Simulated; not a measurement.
# BeSi4As2, PBE: a self-consistent calculation at fixed positions

Program: an electronic-structure code (development build), plane waves with its own PAW datasets. The cell is a known structure type with other elements put in, at an estimated volume. It was generated, and needn't be a real material.

## Input

Lengths are in Å, energies in eV and positions fractional. Keys for the starting density, mixing and convergence are left out.

```yaml
crystal:
  lattice:
    - [2.307631, 3.996933, 0.0]
    - [-2.307631, 3.996933, 0.0]
    - [0.0, -2.664619, 6.987035]
  atoms:
    - { symbol: Be, position: [0.0, 0.0, 0.0] }
    - { symbol: Si, position: [0.37615, 0.37615, 0.12845] }
    - { symbol: Si, position: [0.62385, 0.62385, 0.87155] }
    - { symbol: As, position: [0.07985, 0.07985, 0.23955] }
    - { symbol: As, position: [0.92015, 0.92015, 0.76045] }
    - { symbol: Si, position: [0.20833, 0.20833, 0.62499] }
    - { symbol: Si, position: [0.79167, 0.79167, 0.37501] }
kpoints:
  mp_grid: { grid: [5, 5, 3], shift: [0.5, 0.5, 0.5] }
magnetization:
  spin_polarized: false
scf:
  occupations: { method: fermi_dirac }
  lower_state_search: "off"
hamiltonian:
  pseudopotentials: { kind: paw }
  xc: pbe
basis:
  ecutwfc: 420
```

## Result

- Free energy: -12338.8232 eV per cell, -1762.6890 eV per atom (its zero depends on the PAW datasets)
- Energy extrapolated to zero smearing: -12338.7587 eV per cell
- Valence electrons: 48
- k-points at the start of the run: 24
- Spin: not polarised

Electrons near each atom are the smooth valence density's integral over a sphere (radii in Å: Be 1.31, Si 1.40, As 1.40). The spheres may overlap, only waves up to 11 Å⁻¹ are summed, and the values aren't ionic charges.

| Atom | Electrons |
|---|---|
| Be 1 | 4.50 |
| Si 2 | 2.93 |
| Si 3 | 2.93 |
| As 4 | 14.37 |
| As 5 | 14.37 |
| Si 6 | 2.89 |
| Si 7 | 2.89 |

Long-wave Fourier components of the smooth valence density, as its integral over the cell times exp(-iG·r), in electrons:

| h k l | d, Å | Re | Im |
|---|---|---|---|
| 0 0 1 | 6.987 | 3.37 | 0.00 |
| 1 0 0 | 3.926 | 19.7 | 0.00 |
| 1 1 -1 | 3.926 | 19.8 | 0.00 |
| 0 1 0 | 3.926 | 19.7 | 0.00 |
| 0 1 -1 | 3.735 | 10.4 | 0.00 |
| 1 0 -1 | 3.735 | 10.4 | 0.00 |
| 1 1 0 | 3.735 | 10.4 | 0.00 |
| 0 0 2 | 3.494 | -21.0 | 0.00 |
| 1 0 1 | 3.178 | -9.20 | 0.00 |
| 1 1 -2 | 3.178 | -9.21 | 0.00 |
| 0 1 1 | 3.178 | -9.20 | 0.00 |
| 1 0 -2 | 2.893 | -12.2 | 0.00 |
| 0 1 -2 | 2.893 | -12.2 | 0.00 |
| 1 1 1 | 2.893 | -12.2 | 0.00 |

This state isn't known to be the ground state.
